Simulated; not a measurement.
# SnHgK2Se3, a composed functional: a self-consistent calculation at fixed positions

Program: an electronic-structure code (development build), plane waves with its own PAW datasets. The cell is a crystal's, with a point defect. It was generated, and needn't be a real material.

## Input

Lengths are in Å, energies in eV and positions fractional. Keys for the starting density, mixing and convergence are left out.

```yaml
crystal:
  lattice:
    - [-4.001279, 4.0011, 3.439958]
    - [4.012985, -3.99854, 3.450577]
    - [4.001378, 3.998639, -3.436987]
  atoms:
    - { symbol: Sn, position: [0.520899, 0.515998, 0.998852] }
    - { symbol: Hg, position: [0.020312, 0.96377, 0.990195] }
    - { symbol: K, position: [0.530605, 0.045222, 0.526736] }
    - { symbol: K, position: [0.06469, 0.538368, 0.511633] }
    - { symbol: Se, position: [0.38417, 0.088838, 0.958726] }
    - { symbol: Se, position: [0.882768, 0.865165, 0.312303] }
    - { symbol: Se, position: [0.146154, 0.410323, 0.073023] }
kpoints:
  mp_grid: { grid: [4, 4, 3], shift: [0.0, 0.5, 0.0] }
magnetization:
  spin_polarized: false
scf:
  occupations: { method: fermi_dirac }
  lower_state_search: "off"
hamiltonian:
  pseudopotentials: { kind: paw }
  xc: { exchange: b88, correlation: vwn5 }
basis:
  ecutwfc: 420
```

## Result

- Free energy: -39736.7065 eV per cell, -5676.6724 eV per atom (its zero depends on the PAW datasets)
- Energy extrapolated to zero smearing: -39736.6988 eV per cell
- Valence electrons: 100
- k-points at the start of the run: 24
- Spin: not polarised

Electrons near each atom are the smooth valence density's integral over a sphere (radii in Å: Sn 1.40, Hg 1.40, K 1.40, Se 1.40). The spheres may overlap, only waves up to 11 Å⁻¹ are summed, and the values aren't ionic charges.

| Atom | Electrons |
|---|---|
| Sn 1 | 12.62 |
| Hg 2 | 18.83 |
| K 3 | 7.83 |
| K 4 | 7.87 |
| Se 5 | 15.43 |
| Se 6 | 15.32 |
| Se 7 | 15.23 |

Long-wave Fourier components of the smooth valence density, as its integral over the cell times exp(-iG·r), in electrons:

| h k l | d, Å | Re | Im |
|---|---|---|---|
| 0 0 1 | 5.662 | 35.7 | -12.9 |
| 1 -1 0 | 5.662 | 22.3 | -6.81 |
| 0 1 0 | 5.234 | 14.3 | 0.32 |
| 1 0 0 | 5.223 | 13.5 | -13.2 |
| 0 1 -1 | 5.219 | -5.74 | -13.9 |
| 1 0 -1 | 5.216 | -6.91 | -5.84 |
| 1 -1 -1 | 4.007 | 19.0 | 6.64 |
| 1 -1 1 | 4.000 | 34.7 | -18.4 |
| 1 1 -1 | 3.445 | -2.15 | -11.4 |
| 0 1 1 | 3.183 | 8.86 | -9.63 |
| 1 -2 0 | 3.182 | 6.91 | -39.8 |
| 1 0 1 | 3.179 | 4.59 | -30.6 |
| 1 -2 1 | 3.177 | -11.7 | -25.3 |
| 2 -1 -1 | 3.175 | -5.45 | 19.6 |

This state isn't known to be the ground state.
